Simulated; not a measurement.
# MnV2O5, PBE +U: a self-consistent calculation at fixed positions

Program: an electronic-structure code (development build), plane waves with its own PAW datasets. The cell is a crystal's, with a point defect. It was generated, and needn't be a real material.

## Input

Lengths are in Å, energies in eV and positions fractional. Keys for the starting density, mixing and convergence are left out.

```yaml
crystal:
  lattice:
    - [-0.065915, 3.621845, 0.025459]
    - [4.614719, -1.897525, -0.006902]
    - [2.560352, -0.093496, -6.218148]
  atoms:
    - { symbol: Mn, position: [0.005476, 0.997637, 0.999237] }
    - { symbol: V, position: [0.817961, 0.620847, 0.636898] }
    - { symbol: V, position: [0.185042, 0.372186, 0.35549] }
    - { symbol: O, position: [0.640331, 0.315113, 0.875793] }
    - { symbol: O, position: [0.329897, 0.683689, 0.108114] }
    - { symbol: O, position: [0.960667, 0.943858, 0.694541] }
    - { symbol: O, position: [0.693607, 0.394513, 0.456843] }
    - { symbol: O, position: [0.307397, 0.603109, 0.573104] }
kpoints:
  mp_grid: { grid: [6, 4, 3], shift: [0.5, 0.0, 0.5] }
magnetization:
  spin_polarized: true
scf:
  occupations: { method: fermi_dirac, width: 0.036 }
hamiltonian:
  pseudopotentials: { kind: paw }
  xc: pbe
  hubbard:
    projectors: all-electron-ortho-atomic
    sites:
      - { species: Mn, l: d, u_eff: 3.66 }
      - { species: V, l: d, u_eff: 1.02 }
total_charge: -2
basis:
  ecutwfc: 420
```

## Result

- Free energy: -12541.9051 eV per cell, -1567.7381 eV per atom (its zero depends on the PAW datasets)
- Energy extrapolated to zero smearing: -12541.9014 eV per cell
- Valence electrons: 73
- k-points at the start of the run: 36
- Spin: collinear
- Total spin moment of the cell: about 7.0 μB

Electrons near each atom are the smooth valence density's integral over a sphere (radii in Å: Mn 1.40, V 1.40, O 0.95). The spheres may overlap, only waves up to 11 Å⁻¹ are summed, and the values aren't ionic charges. The spin moments are the program's own, from other spheres that don't overlap.

| Atom | Electrons | Spin moment, μB |
|---|---|---|
| Mn 1 | 14.05 | 4.12 |
| V 2 | 14.90 | 0.58 |
| V 3 | 13.23 | 1.08 |
| O 4 | 5.81 | 0.02 |
| O 5 | 5.77 | -0.01 |
| O 6 | 5.84 | -0.01 |
| O 7 | 5.86 | -0.03 |
| O 8 | 5.85 | -0.03 |

Long-wave Fourier components of the smooth valence density, as its integral over the cell times exp(-iG·r), in electrons:

| h k l | d, Å | Re | Im |
|---|---|---|---|
| 0 0 1 | 6.221 | -5.08 | 6.38 |
| 0 1 1 | 4.353 | 15.6 | 3.76 |
| 0 1 0 | 4.238 | -9.67 | 1.53 |
| 1 -1 0 | 3.364 | 14.2 | -1.58 |
| 1 0 0 | 3.295 | 13.9 | 0.12 |
| 1 -1 -1 | 3.186 | -11.0 | -3.68 |
| 0 1 2 | 3.139 | 28.5 | -1.66 |
| 0 0 2 | 3.111 | 11.3 | -4.11 |
| 1 0 1 | 3.088 | -11.2 | 1.31 |
| 0 1 -1 | 3.011 | 27.3 | -3.12 |
| 1 -1 1 | 2.775 | 17.5 | 3.77 |
| 1 0 -1 | 2.762 | 17.6 | -4.67 |
| 1 -1 -2 | 2.497 | 4.78 | 0.17 |
| 1 0 2 | 2.431 | 4.82 | -2.86 |

This state isn't known to be the ground state.
